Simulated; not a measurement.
# IrMn3N, PBE: a self-consistent calculation at fixed positions

Program: an electronic-structure code (development build), plane waves with its own PAW datasets. The cell matches entry 1009040 of the Crystallography Open Database, at 1.020 times its volume per atom.

## Input

Lengths are in Å, energies in eV and positions fractional. Keys for the starting density, mixing and convergence are left out.

```yaml
crystal:
  lattice:
    - [3.939041, 0.0, 0.0]
    - [0.0, 3.939041, 0.0]
    - [0.0, 0.0, 3.939041]
  atoms:
    - { symbol: Ir, position: [0.0, 0.0, 0.0] }
    - { symbol: Mn, position: [0.0, 0.5, 0.5] }
    - { symbol: Mn, position: [0.5, 0.0, 0.5] }
    - { symbol: Mn, position: [0.5, 0.5, 0.0] }
    - { symbol: "N", position: [0.5, 0.5, 0.5] }
kpoints:
  mp_grid: { grid: [5, 5, 5], shift: [0.5, 0.5, 0.5] }
magnetization:
  spin_polarized: false
scf:
  occupations: { method: fermi_dirac }
  lower_state_search: "off"
hamiltonian:
  pseudopotentials: { kind: paw }
  xc: pbe
basis:
  ecutwfc: 420
```

## Result

- Free energy: -24015.8065 eV per cell, -4803.1613 eV per atom (its zero depends on the PAW datasets)
- Energy extrapolated to zero smearing: -24015.6733 eV per cell
- Valence electrons: 67
- k-points at the start of the run: 10
- Spin: not polarised

Electrons near each atom are the smooth valence density's integral over a sphere (radii in Å: Ir 1.40, Mn 1.40, N 1.02). The spheres may overlap, only waves up to 11 Å⁻¹ are summed, and the values aren't ionic charges.

| Atom | Electrons |
|---|---|
| Ir 1 | 15.81 |
| Mn 2 | 14.90 |
| Mn 3 | 14.90 |
| Mn 4 | 14.90 |
| N 5 | 5.10 |

Long-wave Fourier components of the smooth valence density, as its integral over the cell times exp(-iG·r), in electrons:

| h k l | d, Å | Re | Im |
|---|---|---|---|
| 0 0 1 | 3.939 | -3.49 | 0.00 |
| 0 1 0 | 3.939 | -3.49 | 0.00 |
| 1 0 0 | 3.939 | -3.49 | 0.00 |
| 0 1 1 | 2.785 | 2.34 | 0.00 |
| 0 1 -1 | 2.785 | 2.34 | 0.00 |
| 1 0 1 | 2.785 | 2.34 | 0.00 |
| 1 0 -1 | 2.785 | 2.34 | 0.00 |
| 1 1 0 | 2.785 | 2.34 | 0.00 |
| 1 -1 0 | 2.785 | 2.34 | 0.00 |
| 1 1 1 | 2.274 | 29.7 | 0.00 |
| 1 1 -1 | 2.274 | 29.7 | 0.00 |
| 1 -1 1 | 2.274 | 29.7 | 0.00 |
| 1 -1 -1 | 2.274 | 29.7 | 0.00 |
| 0 0 2 | 1.970 | 29.5 | 0.00 |

This state isn't known to be the ground state.
